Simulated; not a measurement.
# CoBi, LDA: a self-consistent calculation at fixed positions

Program: an electronic-structure code (development build), plane waves with its own PAW datasets. The cell is a known structure type with other elements put in, at an estimated volume. It was generated, and needn't be a real material.

## Input

Lengths are in Å, energies in eV and positions fractional. Keys for the starting density, mixing and convergence are left out.

```yaml
crystal:
  lattice:
    - [3.546768, 0.0, 0.0]
    - [0.0, 3.546768, 0.0]
    - [0.0, 0.0, 3.546768]
  atoms:
    - { symbol: Co, position: [0.0, 0.0, 0.0] }
    - { symbol: Bi, position: [0.5, 0.5, 0.5] }
kpoints:
  mp_grid: { grid: [5, 5, 5], shift: [0.5, 0.5, 0.5] }
magnetization:
  spin_polarized: false
scf:
  occupations: { method: fermi_dirac, width: 0.0125 }
  lower_state_search: "off"
hamiltonian:
  pseudopotentials: { kind: paw }
  xc: lda
basis:
  ecutwfc: 420
```

## Result

- Free energy: -17146.7284 eV per cell, -8573.3642 eV per atom (its zero depends on the PAW datasets)
- Energy extrapolated to zero smearing: -17146.7260 eV per cell
- Valence electrons: 32
- k-points at the start of the run: 10
- Spin: not polarised

Electrons near each atom are the smooth valence density's integral over a sphere (radii in Å: Co 1.39, Bi 1.40). The spheres may overlap, only waves up to 11 Å⁻¹ are summed, and the values aren't ionic charges.

| Atom | Electrons |
|---|---|
| Co 1 | 16.19 |
| Bi 2 | 12.82 |

Long-wave Fourier components of the smooth valence density, as its integral over the cell times exp(-iG·r), in electrons:

| h k l | d, Å | Re | Im |
|---|---|---|---|
| 0 0 1 | 3.547 | 4.36 | 0.00 |
| 0 1 0 | 3.547 | 4.36 | 0.00 |
| 1 0 0 | 3.547 | 4.36 | 0.00 |
| 0 1 1 | 2.508 | 17.7 | 0.00 |
| 0 1 -1 | 2.508 | 17.7 | 0.00 |
| 1 0 1 | 2.508 | 17.7 | 0.00 |
| 1 0 -1 | 2.508 | 17.7 | 0.00 |
| 1 1 0 | 2.508 | 17.7 | 0.00 |
| 1 -1 0 | 2.508 | 17.7 | 0.00 |
| 1 1 1 | 2.048 | 5.20 | 0.00 |
| 1 1 -1 | 2.048 | 5.20 | 0.00 |
| 1 -1 1 | 2.048 | 5.20 | 0.00 |
| 1 -1 -1 | 2.048 | 5.20 | 0.00 |
| 0 0 2 | 1.773 | 12.0 | 0.00 |

This state isn't known to be the ground state.
